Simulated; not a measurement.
# Ta2O6Cd2, a composed functional: a self-consistent calculation at fixed positions

Program: an electronic-structure code (development build), plane waves with its own PAW datasets. The cell is a known structure type with other elements put in, then strained and with its atoms displaced. It was generated, and needn't be a real material.

## Input

Lengths are in Å, energies in eV and positions fractional. Keys for the starting density, mixing and convergence are left out.

```yaml
crystal:
  lattice:
    - [5.4261, -0.114779, 0.100687]
    - [-2.812452, 4.897023, -0.022581]
    - [0.14954, -3.199906, 4.6299]
  atoms:
    - { symbol: Ta, position: [0.004522, 0.998475, 0.989758] }
    - { symbol: Ta, position: [0.499189, 0.997545, 0.496435] }
    - { symbol: O, position: [0.812641, 0.512291, 0.758227] }
    - { symbol: O, position: [0.240061, 0.052209, 0.744905] }
    - { symbol: O, position: [0.702399, 0.944633, 0.754872] }
    - { symbol: O, position: [0.744004, 0.943035, 0.249775] }
    - { symbol: O, position: [0.206108, 0.512471, 0.251195] }
    - { symbol: O, position: [0.308454, 0.058321, 0.2596] }
    - { symbol: Cd, position: [0.253757, 0.500631, 0.745163] }
    - { symbol: Cd, position: [0.743732, 0.493422, 0.241485] }
kpoints:
  mp_grid: { grid: [4, 5, 4], shift: [0.5, 0.0, 0.0] }
magnetization:
  spin_polarized: false
scf:
  occupations: { method: fermi_dirac }
  lower_state_search: "off"
hamiltonian:
  pseudopotentials: { kind: paw }
  xc:
    exchange: { pbe: { weight: 1.0, kappa: 0.577, mu: 0.2776 } }
    correlation: pbe
basis:
  ecutwfc: 420
```

## Result

- Free energy: -40003.5917 eV per cell, -4000.3592 eV per atom (its zero depends on the PAW datasets)
- Energy extrapolated to zero smearing: -40003.5280 eV per cell
- Valence electrons: 102
- k-points at the start of the run: 40
- Spin: not polarised

Electrons near each atom are the smooth valence density's integral over a sphere (radii in Å: Ta 1.40, O 0.95, Cd 1.40). The spheres may overlap, only waves up to 11 Å⁻¹ are summed, and the values aren't ionic charges.

| Atom | Electrons |
|---|---|
| Ta 1 | 12.01 |
| Ta 2 | 11.98 |
| O 3 | 5.75 |
| O 4 | 5.87 |
| O 5 | 5.75 |
| O 6 | 5.82 |
| O 7 | 5.75 |
| O 8 | 5.74 |
| Cd 9 | 18.57 |
| Cd 10 | 18.57 |

Long-wave Fourier components of the smooth valence density, as its integral over the cell times exp(-iG·r), in electrons:

| h k l | d, Å | Re | Im |
|---|---|---|---|
| 0 0 1 | 4.646 | 0.28 | 0.37 |
| 0 1 -1 | 4.551 | -0.05 | -0.28 |
| 1 -1 0 | 4.514 | 0.74 | -0.19 |
| 1 0 0 | 4.458 | -0.89 | -0.37 |
| 1 -1 1 | 4.011 | -5.60 | 0.48 |
| 0 1 0 | 3.997 | -5.50 | 0.50 |
| 1 0 -1 | 3.800 | -5.44 | -0.37 |
| 1 0 1 | 2.839 | 30.4 | 3.66 |
| 1 -2 1 | 2.824 | 28.2 | 0.59 |
| 0 1 -2 | 2.810 | 30.0 | -3.28 |
| 1 -1 -1 | 2.788 | 29.6 | -2.55 |
| 1 1 -1 | 2.721 | 27.2 | -0.38 |
| 2 -1 0 | 2.710 | 27.2 | -0.94 |
| 1 -1 2 | 2.441 | -0.78 | -0.09 |

This state isn't known to be the ground state.
